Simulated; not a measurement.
# Co6Mo2, PBE0: a self-consistent calculation at fixed positions

Program: an electronic-structure code (development build), plane waves with its own PAW datasets. The cell is a known structure type with other elements put in, then strained and with its atoms displaced. It was generated, and needn't be a real material.

## Input

Lengths are in Å, energies in eV and positions fractional. Keys for the starting density, mixing and convergence are left out.

```yaml
crystal:
  lattice:
    - [2.767583, 4.530656, 0.02067]
    - [-2.526837, 4.391662, 0.083208]
    - [-0.050324, 0.04826, 4.139625]
  atoms:
    - { symbol: Co, position: [0.843048, 0.796623, 0.270383] }
    - { symbol: Co, position: [0.206093, 0.634786, 0.765269] }
    - { symbol: Co, position: [0.32439, 0.849009, 0.258174] }
    - { symbol: Co, position: [0.173527, 0.181855, 0.763572] }
    - { symbol: Co, position: [0.849901, 0.315855, 0.264215] }
    - { symbol: Co, position: [0.635716, 0.178327, 0.768635] }
    - { symbol: Mo, position: [0.320525, 0.33918, 0.24951] }
    - { symbol: Mo, position: [0.63847, 0.688594, 0.768304] }
kpoints:
  mp_grid: { grid: [2, 2, 3], shift: [0, 0, 0] }
magnetization:
  spin_polarized: false
scf:
  occupations: { method: fermi_dirac }
hamiltonian:
  pseudopotentials: { kind: paw }
  xc: pbe0
basis:
  ecutwfc: 420
```

## Result

The hybrid ran on the mesh above. Its free energy and density were then corrected to a 4×4×4 mesh, by adding the change that a PBE run showed between the two meshes.

- Free energy: -40653.8686 eV per cell, -5081.7336 eV per atom (its zero depends on the PAW datasets)
- Valence electrons: 130
- k-points at the start of the run: 8
- Spin: not polarised

Electrons near each atom are the smooth valence density's integral over a sphere (radii in Å: Co 1.39, Mo 1.40). The spheres may overlap, only waves up to 11 Å⁻¹ are summed, and the values aren't ionic charges.

| Atom | Electrons |
|---|---|
| Co 1 | 17.05 |
| Co 2 | 17.25 |
| Co 3 | 17.16 |
| Co 4 | 17.19 |
| Co 5 | 16.98 |
| Co 6 | 17.12 |
| Mo 7 | 12.89 |
| Mo 8 | 12.76 |

Long-wave Fourier components of the smooth valence density, as its integral over the cell times exp(-iG·r), in electrons:

| h k l | d, Å | Re | Im |
|---|---|---|---|
| 1 0 0 | 4.658 | -0.06 | -6.65 |
| 1 1 0 | 4.455 | -0.95 | -0.51 |
| 0 1 0 | 4.444 | 0.22 | -2.21 |
| 0 0 1 | 4.138 | 1.62 | -0.10 |
| 1 0 -1 | 3.108 | -12.5 | 7.43 |
| 0 1 1 | 3.079 | 10.1 | -4.03 |
| 1 0 1 | 3.079 | 8.50 | -11.5 |
| 1 1 1 | 3.069 | -11.2 | 1.51 |
| 1 1 -1 | 2.996 | 11.9 | 0.68 |
| 0 1 -1 | 2.980 | -11.1 | 0.67 |
| 2 1 0 | 2.651 | -10.3 | -5.34 |
| 1 -1 0 | 2.644 | -9.24 | 2.76 |
| 1 2 0 | 2.532 | -9.18 | -6.52 |
| 2 0 0 | 2.329 | -35.2 | 2.57 |

This state isn't known to be the ground state.
